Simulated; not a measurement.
# O6Se2Ag6N2, PBE: a self-consistent calculation at fixed positions

Program: an electronic-structure code (development build), plane waves with its own PAW datasets. The cell is strained, with displaced atoms. It was generated, and needn't be a real material.

## Input

Lengths are in Å, energies in eV and positions fractional. Keys for the starting density, mixing and convergence are left out.

```yaml
crystal:
  lattice:
    - [4.279585, 2.47316, 3.722158]
    - [-4.416842, 2.627138, 3.776132]
    - [0.064721, -4.946005, 3.649716]
  atoms:
    - { symbol: O, position: [0.199905, 0.116436, 0.858898] }
    - { symbol: O, position: [0.846129, 0.200278, 0.164808] }
    - { symbol: O, position: [0.096968, 0.861246, 0.198775] }
    - { symbol: O, position: [0.358551, 0.620555, 0.693554] }
    - { symbol: O, position: [0.667862, 0.676617, 0.366312] }
    - { symbol: O, position: [0.673157, 0.367196, 0.626551] }
    - { symbol: Se, position: [0.994403, 0.978605, 0.996219] }
    - { symbol: Se, position: [0.505169, 0.495955, 0.513777] }
    - { symbol: Ag, position: [0.980653, 0.841043, 0.540333] }
    - { symbol: Ag, position: [0.540682, 0.979775, 0.846576] }
    - { symbol: Ag, position: [0.814183, 0.544262, 0.99203] }
    - { symbol: Ag, position: [0.043096, 0.345345, 0.43207] }
    - { symbol: Ag, position: [0.328119, 0.488876, 0.012628] }
    - { symbol: Ag, position: [0.487144, 0.017213, 0.32926] }
    - { symbol: "N", position: [0.853403, 0.846915, 0.827356] }
    - { symbol: "N", position: [0.341209, 0.353146, 0.340591] }
kpoints:
  mp_grid: { grid: [3, 3, 3], shift: [0.5, 0.5, 0.0] }
magnetization:
  spin_polarized: false
scf:
  occupations: { method: fermi_dirac }
  lower_state_search: "off"
hamiltonian:
  pseudopotentials: { kind: paw }
  xc: pbe
basis:
  ecutwfc: 420
```

## Result

- Free energy: -60635.9130 eV per cell, -3789.7446 eV per atom (its zero depends on the PAW datasets)
- Energy extrapolated to zero smearing: -60635.9059 eV per cell
- Valence electrons: 192
- k-points at the start of the run: 14
- Spin: not polarised

Electrons near each atom are the smooth valence density's integral over a sphere (radii in Å: O 0.95, Se 1.40, Ag 1.40, N 1.02). The spheres may overlap, only waves up to 11 Å⁻¹ are summed, and the values aren't ionic charges.

| Atom | Electrons |
|---|---|
| O 1 | 5.64 |
| O 2 | 5.52 |
| O 3 | 5.86 |
| O 4 | 5.87 |
| O 5 | 5.63 |
| O 6 | 6.03 |
| Se 7 | 17.44 |
| Se 8 | 18.47 |
| Ag 9 | 18.24 |
| Ag 10 | 18.03 |
| Ag 11 | 17.94 |
| Ag 12 | 18.20 |
| Ag 13 | 18.01 |
| Ag 14 | 17.87 |
| N 15 | 5.26 |
| N 16 | 5.01 |

Long-wave Fourier components of the smooth valence density, as its integral over the cell times exp(-iG·r), in electrons:

| h k l | d, Å | Re | Im |
|---|---|---|---|
| 0 1 0 | 6.371 | -1.05 | 5.59 |
| 1 0 0 | 6.177 | -0.58 | 3.41 |
| 0 0 1 | 6.141 | 1.86 | -3.28 |
| 1 1 0 | 4.529 | -1.51 | 8.66 |
| 1 0 1 | 4.450 | -0.11 | -2.87 |
| 0 1 1 | 4.446 | -4.23 | 7.28 |
| 0 1 -1 | 4.397 | 21.2 | 1.54 |
| 1 -1 0 | 4.346 | 20.2 | -1.55 |
| 1 0 -1 | 4.266 | 11.0 | 7.11 |
| 1 1 1 | 3.715 | -7.09 | 8.15 |
| 1 -1 1 | 3.585 | 2.59 | 6.65 |
| 1 1 -1 | 3.579 | 5.00 | -6.60 |
| 1 -1 -1 | 3.511 | -3.86 | -6.44 |
| 0 2 0 | 3.186 | 51.9 | 23.2 |

This state isn't known to be the ground state.
